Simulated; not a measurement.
# HgSn2Cu4Se8Zn, PBE: a self-consistent calculation at fixed positions

Program: an electronic-structure code (development build), plane waves with its own PAW datasets. The cell is a stack of two films. It was generated, and needn't be a real material.

## Input

Lengths are in Å, energies in eV and positions fractional. Keys for the starting density, mixing and convergence are left out.

```yaml
crystal:
  lattice:
    - [5.809579, -0.024023, 0.007646]
    - [-0.024023, 5.756321, 0.028634]
    - [0.015768, 0.059049, 12.091794]
  atoms:
    - { symbol: Hg, position: [0.970812, 0.842687, 0.070207] }
    - { symbol: Sn, position: [0.469686, 0.336725, 0.070644] }
    - { symbol: Cu, position: [0.474067, 0.819308, 0.310431] }
    - { symbol: Cu, position: [0.965992, 0.338972, 0.308944] }
    - { symbol: Se, position: [0.712294, 0.569112, 0.197642] }
    - { symbol: Se, position: [0.731607, 0.057885, 0.413939] }
    - { symbol: Se, position: [0.233394, 0.090781, 0.198363] }
    - { symbol: Se, position: [0.215094, 0.597296, 0.420658] }
    - { symbol: Sn, position: [0.209866, 0.277203, 0.57862] }
    - { symbol: Se, position: [0.458257, 0.536573, 0.694868] }
    - { symbol: Se, position: [0.447566, 0.040242, 0.928615] }
    - { symbol: Se, position: [0.946408, 0.032701, 0.695592] }
    - { symbol: Se, position: [0.96119, 0.529804, 0.918044] }
    - { symbol: Cu, position: [0.706779, 0.277719, 0.811164] }
    - { symbol: Cu, position: [0.22239, 0.782661, 0.806997] }
    - { symbol: Zn, position: [0.710469, 0.770334, 0.575886] }
kpoints:
  mp_grid: { grid: [3, 3, 2], shift: [0.5, 0.5, 0.5] }
magnetization:
  spin_polarized: false
scf:
  occupations: { method: fermi_dirac }
  lower_state_search: "off"
hamiltonian:
  pseudopotentials: { kind: paw }
  xc: pbe
basis:
  ecutwfc: 420
```

## Result

- Free energy: -99434.7092 eV per cell, -6214.6693 eV per atom (its zero depends on the PAW datasets)
- Energy extrapolated to zero smearing: -99434.5973 eV per cell
- Valence electrons: 264
- k-points at the start of the run: 9
- Spin: not polarised

Electrons near each atom are the smooth valence density's integral over a sphere (radii in Å: Hg 1.40, Sn 1.40, Cu 1.40, Se 1.40, Zn 1.40). The spheres may overlap, only waves up to 11 Å⁻¹ are summed, and the values aren't ionic charges.

| Atom | Electrons |
|---|---|
| Hg 1 | 18.58 |
| Sn 2 | 12.32 |
| Cu 3 | 18.56 |
| Cu 4 | 18.48 |
| Se 5 | 15.13 |
| Se 6 | 14.97 |
| Se 7 | 15.10 |
| Se 8 | 14.99 |
| Sn 9 | 12.21 |
| Se 10 | 15.13 |
| Se 11 | 15.07 |
| Se 12 | 15.09 |
| Se 13 | 14.97 |
| Cu 14 | 18.48 |
| Cu 15 | 18.45 |
| Zn 16 | 11.07 |

Long-wave Fourier components of the smooth valence density, as its integral over the cell times exp(-iG·r), in electrons:

| h k l | d, Å | Re | Im |
|---|---|---|---|
| 0 0 1 | 12.091 | 7.34 | -3.49 |
| 0 0 2 | 6.046 | -34.3 | 19.4 |
| 1 0 0 | 5.809 | 3.70 | 0.23 |
| 0 1 0 | 5.756 | 2.12 | 5.30 |
| 1 0 1 | 5.242 | 4.47 | -1.72 |
| 1 0 -1 | 5.231 | 0.62 | 1.85 |
| 0 1 1 | 5.217 | 5.90 | -1.24 |
| 0 1 -1 | 5.177 | 0.24 | 0.08 |
| 1 0 2 | 4.194 | 4.94 | -3.58 |
| 0 1 2 | 4.189 | 4.71 | 2.23 |
| 1 0 -2 | 4.183 | 5.89 | 0.62 |
| 0 1 -2 | 4.148 | 4.27 | 5.53 |
| 1 -1 0 | 4.106 | -14.3 | 1.53 |
| 1 1 0 | 4.072 | 12.1 | -7.62 |

This state isn't known to be the ground state.
